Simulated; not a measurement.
# Mo2, r2SCAN with spin-orbit coupling: a self-consistent calculation at fixed positions

Program: an electronic-structure code (development build), plane waves with its own PAW datasets. The cell matches entry 4001308 of the Crystallography Open Database, at 1.020 times its volume per atom.

## Input

Lengths are in Å, energies in eV and positions fractional. Keys for the starting density, mixing and convergence are left out.

```yaml
crystal:
  lattice:
    - [-1.583874, 1.583874, 1.583874]
    - [3.167748, -3.167748, 3.167748]
    - [1.583874, 1.583874, -1.583874]
  atoms:
    - { symbol: Mo, position: [0.0, 0.0, 0.0], spin: 2, spin_axis: [0.57735, 0.57735, -0.57735] }
    - { symbol: Mo, position: [0.0, 0.5, 0.0], spin: 2, spin_axis: [0.57735, 0.57735, -0.57735] }
kpoints:
  mp_grid: { grid: [8, 4, 8], shift: [0.5, 0.5, 0.5] }
magnetization:
  noncollinear: true
  spin_orbit: true
scf:
  occupations: { method: fermi_dirac, width: 0.0544 }
hamiltonian:
  pseudopotentials: { kind: paw_fr }
  xc: r2scan
basis:
  ecutwfc: 500
```

## Result

- Free energy: -9923.7180 eV per cell, -4961.8590 eV per atom (its zero depends on the PAW datasets)
- Energy extrapolated to zero smearing: -9923.7095 eV per cell
- Valence electrons: 28
- k-points at the start of the run: 80
- Spin: spinor wavefunctions, with every site's spin moment under 0.01 μB

Electrons near each atom are the smooth valence density's integral over a sphere (radii in Å: Mo 1.40). The spheres may overlap, only waves up to 11 Å⁻¹ are summed, and the values aren't ionic charges.

| Atom | Electrons |
|---|---|
| Mo 1 | 12.80 |
| Mo 2 | 12.80 |

Long-wave Fourier components of the smooth valence density, as its integral over the cell times exp(-iG·r), in electrons:

| h k l | d, Å | Re | Im |
|---|---|---|---|
| 0 0 1 | 2.240 | 10.4 | 0.00 |
| 0 2 0 | 2.240 | 10.4 | 0.00 |
| 0 2 -1 | 2.240 | 10.4 | 0.00 |
| 1 0 0 | 2.240 | 10.4 | 0.00 |
| 1 0 -1 | 2.240 | 10.4 | 0.00 |
| 1 -2 0 | 2.240 | 10.4 | 0.00 |
| 1 2 -1 | 1.584 | 5.05 | 0.00 |
| 1 -2 1 | 1.584 | 5.05 | 0.00 |
| 1 -2 -1 | 1.584 | 5.05 | 0.00 |
| 0 2 1 | 1.293 | 2.64 | 0.00 |
| 0 2 -2 | 1.293 | 2.64 | 0.00 |
| 0 4 -1 | 1.293 | 2.64 | 0.00 |
| 1 0 1 | 1.293 | 2.64 | 0.00 |
| 1 0 -2 | 1.293 | 2.64 | 0.00 |

This state isn't known to be the ground state.
